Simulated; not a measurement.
# FeSn2IrLiPd2, r2SCAN +U: a self-consistent calculation at fixed positions

Program: an electronic-structure code (development build), plane waves with its own PAW datasets. The cell is a stack of two films. It was generated, and needn't be a real material.

## Input

Lengths are in Å, energies in eV and positions fractional. Keys for the starting density, mixing and convergence are left out.

```yaml
crystal:
  lattice:
    - [4.42039, -0.004083, 0.022629]
    - [2.206659, 3.805454, 0.008863]
    - [0.042, -0.005253, 8.203842]
  atoms:
    - { symbol: Fe, position: [0.272751, 0.255422, 0.100523], spin: 4.0 }
    - { symbol: Sn, position: [0.619447, 0.554654, 0.201046] }
    - { symbol: Ir, position: [0.916228, 0.943229, 0.313434], spin: 1.0 }
    - { symbol: Sn, position: [0.689408, 0.626413, 0.918698] }
    - { symbol: Li, position: [0.004863, 0.946212, 0.640704] }
    - { symbol: Pd, position: [0.696789, 0.606238, 0.531897], spin: 1.0 }
    - { symbol: Pd, position: [0.307696, 0.325263, 0.759689], spin: 1.0 }
kpoints:
  mp_grid: { grid: [5, 5, 3], shift: [0.5, 0.0, 0.5] }
magnetization:
  spin_polarized: true
scf:
  occupations: { method: fermi_dirac }
hamiltonian:
  pseudopotentials: { kind: paw }
  xc: r2scan
  hubbard:
    projectors: all-electron-ortho-atomic
    sites:
      - { species: Fe, l: d, u_eff: 1.12 }
      - { species: Pd, l: d, u_eff: 0.59 }
basis:
  ecutwfc: 500
```

## Result

- Free energy: -42685.1133 eV per cell, -6097.8733 eV per atom (its zero depends on the PAW datasets)
- Energy extrapolated to zero smearing: -42685.0663 eV per cell
- Valence electrons: 100
- k-points at the start of the run: 38
- Spin: collinear
- Total spin moment of the cell: about 3.2 μB

Electrons near each atom are the smooth valence density's integral over a sphere (radii in Å: Fe 1.40, Sn 1.40, Ir 1.40, Li 1.40, Pd 1.40). The spheres may overlap, only waves up to 11 Å⁻¹ are summed, and the values aren't ionic charges. The spin moments are the program's own, from other spheres that don't overlap.

| Atom | Electrons | Spin moment, μB |
|---|---|---|
| Fe 1 | 15.31 | 3.07 |
| Sn 2 | 12.75 | -0.02 |
| Ir 3 | 15.85 | 0.17 |
| Sn 4 | 12.44 | -0.02 |
| Li 5 | 2.81 | 0.00 |
| Pd 6 | 17.15 | 0.01 |
| Pd 7 | 17.22 | 0.01 |

Long-wave Fourier components of the smooth valence density, as its integral over the cell times exp(-iG·r), in electrons:

| h k l | d, Å | Re | Im |
|---|---|---|---|
| 0 0 1 | 8.204 | 3.84 | -7.06 |
| 0 0 2 | 4.102 | -9.29 | -6.57 |
| 1 0 0 | 3.826 | -9.25 | 9.19 |
| 1 1 0 | 3.820 | -15.9 | -8.06 |
| 0 1 0 | 3.808 | -20.0 | -1.37 |
| 1 0 1 | 3.480 | 2.07 | -22.6 |
| 1 1 1 | 3.474 | -13.9 | -12.6 |
| 0 1 -1 | 3.455 | -9.72 | -2.77 |
| 1 0 -1 | 3.455 | -17.1 | -8.20 |
| 1 1 -1 | 3.452 | -10.1 | 14.1 |
| 0 1 1 | 3.452 | 1.29 | -24.6 |
| 1 0 2 | 2.811 | -14.1 | 19.9 |
| 1 1 2 | 2.807 | -14.0 | -11.9 |
| 0 1 -2 | 2.792 | 4.85 | 3.78 |

This state isn't known to be the ground state.
